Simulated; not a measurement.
# La4Rh4Al4, PBE: a self-consistent calculation at fixed positions

Program: an electronic-structure code (development build), plane waves with its own PAW datasets. The cell is disordered. It was generated, and needn't be a real material.

## Input

Lengths are in Å, energies in eV and positions fractional. Keys for the starting density, mixing and convergence are left out.

```yaml
crystal:
  lattice:
    - [7.333656, -0.218648, 1.746487]
    - [0.115451, 6.0687, 1.291196]
    - [-0.143151, 0.934694, 6.615599]
  atoms:
    - { symbol: La, position: [0.132254, 0.376601, 0.402068] }
    - { symbol: La, position: [0.161431, 0.472562, 0.864578] }
    - { symbol: La, position: [0.547032, 0.259633, 0.640008] }
    - { symbol: La, position: [0.895669, 0.936585, 0.833068] }
    - { symbol: Rh, position: [0.476217, 0.552914, 0.051328] }
    - { symbol: Rh, position: [0.767858, 0.30654, 0.02832] }
    - { symbol: Rh, position: [0.645549, 0.725492, 0.278321] }
    - { symbol: Rh, position: [0.186424, 0.867915, 0.432635] }
    - { symbol: Al, position: [0.488578, 0.091693, 0.297514] }
    - { symbol: Al, position: [0.886179, 0.046045, 0.357218] }
    - { symbol: Al, position: [0.670499, 0.694745, 0.661171] }
    - { symbol: Al, position: [0.324226, 0.930626, 0.033573] }
kpoints:
  mp_grid: { grid: [3, 3, 3], shift: [0.0, 0.5, 0.0] }
magnetization:
  spin_polarized: false
scf:
  occupations: { method: fermi_dirac }
  lower_state_search: "off"
hamiltonian:
  pseudopotentials: { kind: paw }
  xc: pbe
basis:
  ecutwfc: 420
```

## Result

- Free energy: -52764.9120 eV per cell, -4397.0760 eV per atom (its zero depends on the PAW datasets)
- Energy extrapolated to zero smearing: -52764.7413 eV per cell
- Valence electrons: 124
- k-points at the start of the run: 14
- Spin: not polarised

Electrons near each atom are the smooth valence density's integral over a sphere (radii in Å: La 1.40, Rh 1.40, Al 1.40). The spheres may overlap, only waves up to 11 Å⁻¹ are summed, and the values aren't ionic charges.

| Atom | Electrons |
|---|---|
| La 1 | 8.29 |
| La 2 | 8.31 |
| La 3 | 8.33 |
| La 4 | 8.31 |
| Rh 5 | 16.25 |
| Rh 6 | 16.18 |
| Rh 7 | 16.14 |
| Rh 8 | 16.25 |
| Al 9 | 2.23 |
| Al 10 | 2.18 |
| Al 11 | 2.13 |
| Al 12 | 2.04 |

Long-wave Fourier components of the smooth valence density, as its integral over the cell times exp(-iG·r), in electrons:

| h k l | d, Å | Re | Im |
|---|---|---|---|
| 1 0 0 | 7.378 | -10.6 | 6.36 |
| 0 0 1 | 6.147 | 9.28 | -15.8 |
| 0 1 0 | 5.827 | -13.6 | 5.70 |
| 1 0 1 | 5.282 | -7.48 | 30.9 |
| 0 1 1 | 5.212 | -6.72 | -8.09 |
| 1 -1 0 | 4.652 | 7.93 | 5.16 |
| 1 1 1 | 4.573 | -7.93 | 0.04 |
| 1 1 0 | 4.497 | 22.9 | -7.09 |
| 1 0 -1 | 4.311 | -12.9 | 9.71 |
| 1 -1 -1 | 3.998 | -3.09 | 21.1 |
| 2 0 0 | 3.689 | -9.28 | -21.2 |
| 0 1 -1 | 3.651 | -34.6 | -14.3 |
| 2 0 1 | 3.493 | -9.56 | 28.4 |
| 1 -1 1 | 3.476 | 6.19 | 6.63 |

This state isn't known to be the ground state.
